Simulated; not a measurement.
# SeRb2Cl6, revPBE: a self-consistent calculation at fixed positions

Program: an electronic-structure code (development build), plane waves with its own PAW datasets. The cell is strained, with displaced atoms. It was generated, and needn't be a real material.

## Input

Lengths are in Å, energies in eV and positions fractional. Keys for the starting density, mixing and convergence are left out.

```yaml
crystal:
  lattice:
    - [-0.151384, 5.188727, 5.053272]
    - [4.884609, 0.046424, 4.855465]
    - [5.015119, 5.121429, -0.084086]
  atoms:
    - { symbol: Se, position: [0.940975, 0.057036, 0.98391] }
    - { symbol: Rb, position: [0.283048, 0.264035, 0.218078] }
    - { symbol: Rb, position: [0.727529, 0.72973, 0.792458] }
    - { symbol: Cl, position: [0.763532, 0.245653, 0.206185] }
    - { symbol: Cl, position: [0.226437, 0.780907, 0.254143] }
    - { symbol: Cl, position: [0.223239, 0.787384, 0.725847] }
    - { symbol: Cl, position: [0.762767, 0.268254, 0.753072] }
    - { symbol: Cl, position: [0.26737, 0.198787, 0.764053] }
    - { symbol: Cl, position: [0.72231, 0.814409, 0.262823] }
kpoints:
  mp_grid: { grid: [3, 3, 3], shift: [0.5, 0.5, 0.5] }
magnetization:
  spin_polarized: false
scf:
  occupations: { method: fermi_dirac }
  lower_state_search: "off"
hamiltonian:
  pseudopotentials: { kind: paw }
  xc: revpbe
basis:
  ecutwfc: 420
```

## Result

- Free energy: -18518.9427 eV per cell, -2057.6603 eV per atom (its zero depends on the PAW datasets)
- Energy extrapolated to zero smearing: -18518.9426 eV per cell
- Valence electrons: 76
- k-points at the start of the run: 14
- Spin: not polarised

Electrons near each atom are the smooth valence density's integral over a sphere (radii in Å: Se 1.40, Rb 1.40, Cl 1.28). The spheres may overlap, only waves up to 11 Å⁻¹ are summed, and the values aren't ionic charges.

| Atom | Electrons |
|---|---|
| Se 1 | 15.26 |
| Rb 2 | 7.45 |
| Rb 3 | 7.46 |
| Cl 4 | 6.37 |
| Cl 5 | 6.18 |
| Cl 6 | 6.19 |
| Cl 7 | 6.33 |
| Cl 8 | 6.19 |
| Cl 9 | 6.23 |

Long-wave Fourier components of the smooth valence density, as the integral over the cell of the density times exp(-iG·r), in electrons:

| h k l | d, Å | Re | Im |
|---|---|---|---|
| 1 0 0 | 5.993 | 11.8 | 4.62 |
| 0 0 1 | 5.889 | 17.9 | 1.44 |
| 1 1 1 | 5.754 | 18.6 | 1.19 |
| 0 1 0 | 5.684 | 17.7 | -4.84 |
| 1 0 1 | 5.131 | 9.63 | 9.15 |
| 0 1 1 | 5.020 | 10.4 | -7.67 |
| 1 1 0 | 4.990 | 12.0 | -1.53 |
| 1 0 -1 | 3.642 | 12.2 | 4.13 |
| 2 1 1 | 3.618 | 11.6 | 7.86 |
| 1 -1 0 | 3.594 | 9.68 | 4.94 |
| 1 1 2 | 3.582 | 13.1 | -1.43 |
| 0 1 -1 | 3.538 | 11.4 | -6.53 |
| 1 2 1 | 3.443 | 13.7 | -4.89 |
| 2 0 1 | 3.119 | 5.81 | 8.35 |

This state isn't known to be the ground state.
